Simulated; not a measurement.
# K2Sb2Al2O7, a composed functional: a self-consistent calculation at fixed positions

Program: an electronic-structure code (development build), plane waves with its own PAW datasets. The cell is strained, with displaced atoms. It was generated, and needn't be a real material.

## Input

Lengths are in Å, energies in eV and positions fractional. Keys for the starting density, mixing and convergence are left out.

```yaml
crystal:
  lattice:
    - [5.643955, 0.003014, -0.069074]
    - [-2.819368, 4.953215, 0.063055]
    - [-0.098659, 0.047034, 7.849305]
  atoms:
    - { symbol: K, position: [0.335794, 0.659875, 0.587458] }
    - { symbol: K, position: [0.66636, 0.333292, 0.407802] }
    - { symbol: Sb, position: [0.337447, 0.672525, 0.153582] }
    - { symbol: Sb, position: [0.662222, 0.335098, 0.844309] }
    - { symbol: Al, position: [0.999898, 0.000826, 0.208606] }
    - { symbol: Al, position: [0.999108, 0.997241, 0.788154] }
    - { symbol: O, position: [0.168632, 0.833458, 0.292242] }
    - { symbol: O, position: [0.161901, 0.343522, 0.286124] }
    - { symbol: O, position: [0.665401, 0.835857, 0.293114] }
    - { symbol: O, position: [0.833013, 0.177088, 0.710411] }
    - { symbol: O, position: [0.337145, 0.161792, 0.710783] }
    - { symbol: O, position: [0.834311, 0.659265, 0.710059] }
    - { symbol: O, position: [0.995921, 0.99996, 0.999891] }
kpoints:
  mp_grid: { grid: [4, 4, 3], shift: [0.0, 0.5, 0.5] }
magnetization:
  spin_polarized: false
scf:
  occupations: { method: fermi_dirac, width: 0.0188 }
  lower_state_search: "off"
hamiltonian:
  pseudopotentials: { kind: paw }
  xc: { exchange: r2scan, correlation: pbe }
basis:
  ecutwfc: 500
```

## Result

- Free energy: -21155.9950 eV per cell, -1627.3842 eV per atom (its zero depends on the PAW datasets)
- Energy extrapolated to zero smearing: -21155.9950 eV per cell
- Valence electrons: 96
- k-points at the start of the run: 24
- Spin: not polarised

Electrons near each atom are the smooth valence density's integral over a sphere (radii in Å: K 1.40, Sb 1.40, Al 1.40, O 0.95). The spheres may overlap, only waves up to 11 Å⁻¹ are summed, and the values aren't ionic charges.

| Atom | Electrons |
|---|---|
| K 1 | 7.84 |
| K 2 | 7.84 |
| Sb 3 | 13.54 |
| Sb 4 | 13.66 |
| Al 5 | 4.68 |
| Al 6 | 4.54 |
| O 7 | 5.83 |
| O 8 | 5.84 |
| O 9 | 5.84 |
| O 10 | 5.84 |
| O 11 | 5.87 |
| O 12 | 5.85 |
| O 13 | 5.96 |

Long-wave Fourier components of the smooth valence density, as the integral over the cell of the density times exp(-iG·r), in electrons:

| h k l | d, Å | Re | Im |
|---|---|---|---|
| 0 0 1 | 7.847 | -0.08 | -0.07 |
| 0 1 0 | 4.955 | -5.18 | 0.06 |
| 1 0 0 | 4.906 | -5.25 | 0.28 |
| 1 -1 0 | 4.901 | -5.44 | -0.11 |
| 0 1 1 | 4.212 | 23.2 | -0.56 |
| 1 -1 -1 | 4.209 | -15.2 | -0.44 |
| 1 0 -1 | 4.190 | 22.1 | 0.09 |
| 0 1 -1 | 4.167 | -14.7 | 0.58 |
| 1 0 1 | 4.131 | -14.5 | -0.23 |
| 1 -1 1 | 4.106 | 23.3 | 0.35 |
| 0 0 2 | 3.924 | -25.8 | 0.19 |
| 1 -1 -2 | 3.105 | -17.2 | 0.61 |
| 0 1 2 | 3.094 | 19.4 | 0.74 |
| 1 0 -2 | 3.088 | 19.4 | -0.15 |

This state isn't known to be the ground state.
